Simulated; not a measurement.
# Co2La2Ge2, r2SCAN: a self-consistent calculation at fixed positions

Program: an electronic-structure code (development build), plane waves with its own PAW datasets. The cell matches entry 1528194 of the Crystallography Open Database, at 0.993 times its volume per atom.

## Input

Lengths are in Å, energies in eV and positions fractional. Keys for the starting density, mixing and convergence are left out.

```yaml
crystal:
  lattice:
    - [4.183991, 0.0, 0.0]
    - [0.0, 4.183991, 0.0]
    - [0.0, 0.0, 7.011227]
  atoms:
    - { symbol: Co, position: [0.0, 0.0, 0.0] }
    - { symbol: Co, position: [0.5, 0.5, 0.0] }
    - { symbol: La, position: [0.0, 0.5, 0.33] }
    - { symbol: La, position: [0.5, 0.0, 0.67] }
    - { symbol: Ge, position: [0.0, 0.5, 0.83] }
    - { symbol: Ge, position: [0.5, 0.0, 0.17] }
kpoints:
  mp_grid: { grid: [4, 4, 3], shift: [0.5, 0.5, 0.5] }
magnetization:
  spin_polarized: false
scf:
  occupations: { method: fermi_dirac }
  lower_state_search: "off"
hamiltonian:
  pseudopotentials: { kind: paw }
  xc: r2scan
basis:
  ecutwfc: 500
```

## Result

- Free energy: -31401.4287 eV per cell, -5233.5715 eV per atom (its zero depends on the PAW datasets)
- Energy extrapolated to zero smearing: -31401.3498 eV per cell
- Valence electrons: 84
- k-points at the start of the run: 6
- Spin: not polarised

Electrons near each atom are the smooth valence density's integral over a sphere (radii in Å: Co 1.39, La 1.40, Ge 1.40). The spheres may overlap, only waves up to 11 Å⁻¹ are summed, and the values aren't ionic charges.

| Atom | Electrons |
|---|---|
| Co 1 | 16.90 |
| Co 2 | 16.90 |
| La 3 | 8.29 |
| La 4 | 8.29 |
| Ge 5 | 13.31 |
| Ge 6 | 13.31 |

Long-wave Fourier components of the smooth valence density, as its integral over the cell times exp(-iG·r), in electrons:

| h k l | d, Å | Re | Im |
|---|---|---|---|
| 0 0 1 | 7.011 | 36.0 | 0.00 |
| 0 1 1 | 3.593 | 0.00 | -9.57 |
| 0 1 -1 | 3.593 | 0.00 | 9.57 |
| 1 0 1 | 3.593 | 0.00 | 9.57 |
| 1 0 -1 | 3.593 | 0.00 | -9.57 |
| 0 0 2 | 3.506 | 10.0 | 0.00 |
| 1 1 0 | 2.958 | -1.84 | 0.00 |
| 1 -1 0 | 2.958 | -1.84 | 0.00 |
| 1 1 1 | 2.726 | 18.5 | 0.00 |
| 1 1 -1 | 2.726 | 18.5 | 0.00 |
| 1 -1 1 | 2.726 | 18.5 | 0.00 |
| 1 -1 -1 | 2.726 | 18.5 | 0.00 |
| 0 1 2 | 2.687 | 0.00 | -20.6 |
| 0 1 -2 | 2.687 | 0.00 | 20.6 |

This state isn't known to be the ground state.
